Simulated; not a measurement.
# Si4Cm4, PBE: a self-consistent calculation at fixed positions

Program: an electronic-structure code (development build), plane waves with its own PAW datasets. The cell is disordered. It was generated, and needn't be a real material.

## Input

Lengths are in Å, energies in eV and positions fractional. Keys for the starting density, mixing and convergence are left out.

```yaml
crystal:
  lattice:
    - [6.635616, 0.570511, -1.388288]
    - [-0.155177, 6.723085, 0.931094]
    - [0.248399, 0.763338, 4.771892]
  atoms:
    - { symbol: Si, position: [0.706196, 0.142821, 0.676204] }
    - { symbol: Si, position: [0.599788, 0.927522, 0.140277] }
    - { symbol: Si, position: [0.364307, 0.059317, 0.412668] }
    - { symbol: Si, position: [0.697941, 0.592671, 0.552264] }
    - { symbol: Cm, position: [0.030923, 0.819249, 0.259648] }
    - { symbol: Cm, position: [0.34993, 0.665151, 0.880744] }
    - { symbol: Cm, position: [0.859523, 0.385538, 0.163824] }
    - { symbol: Cm, position: [0.174836, 0.234175, 0.794211] }
kpoints:
  mp_grid: { grid: [3, 3, 4], shift: [0.0, 0.5, 0.0] }
magnetization:
  spin_polarized: false
scf:
  occupations: { method: fermi_dirac }
  lower_state_search: "off"
hamiltonian:
  pseudopotentials: { kind: paw }
  xc: pbe
basis:
  ecutwfc: 420
```

## Result

- Free energy: -67303.0925 eV per cell, -8412.8866 eV per atom (its zero depends on the PAW datasets)
- Energy extrapolated to zero smearing: -67301.9886 eV per cell
- Valence electrons: 88
- k-points at the start of the run: 19
- Spin: not polarised

Electrons near each atom are the smooth valence density's integral over a sphere (radii in Å: Si 1.40, Cm 1.40). The spheres may overlap, only waves up to 11 Å⁻¹ are summed, and the values aren't ionic charges.

| Atom | Electrons |
|---|---|
| Si 1 | 3.06 |
| Si 2 | 3.26 |
| Si 3 | 3.25 |
| Si 4 | 3.13 |
| Cm 5 | 15.53 |
| Cm 6 | 15.51 |
| Cm 7 | 15.53 |
| Cm 8 | 15.53 |

Long-wave Fourier components of the smooth valence density, as its integral over the cell times exp(-iG·r), in electrons:

| h k l | d, Å | Re | Im |
|---|---|---|---|
| 1 0 0 | 6.718 | 16.6 | -12.0 |
| 0 1 0 | 6.478 | -6.40 | 1.30 |
| 1 1 0 | 4.853 | 6.73 | -12.6 |
| 0 0 1 | 4.575 | 15.6 | -2.99 |
| 1 -1 0 | 4.494 | -4.95 | 1.23 |
| 0 1 1 | 4.406 | 1.51 | -1.90 |
| 1 0 -1 | 4.086 | -20.6 | 11.3 |
| 1 -1 -1 | 3.859 | 17.5 | -2.38 |
| 1 0 1 | 3.536 | 19.5 | -20.9 |
| 1 1 1 | 3.532 | 10.7 | -12.7 |
| 2 0 0 | 3.359 | -3.94 | 6.49 |
| 0 1 -1 | 3.302 | -15.8 | 1.72 |
| 0 2 0 | 3.239 | -18.4 | 4.76 |
| 1 1 -1 | 3.158 | 0.03 | -1.20 |

This state isn't known to be the ground state.
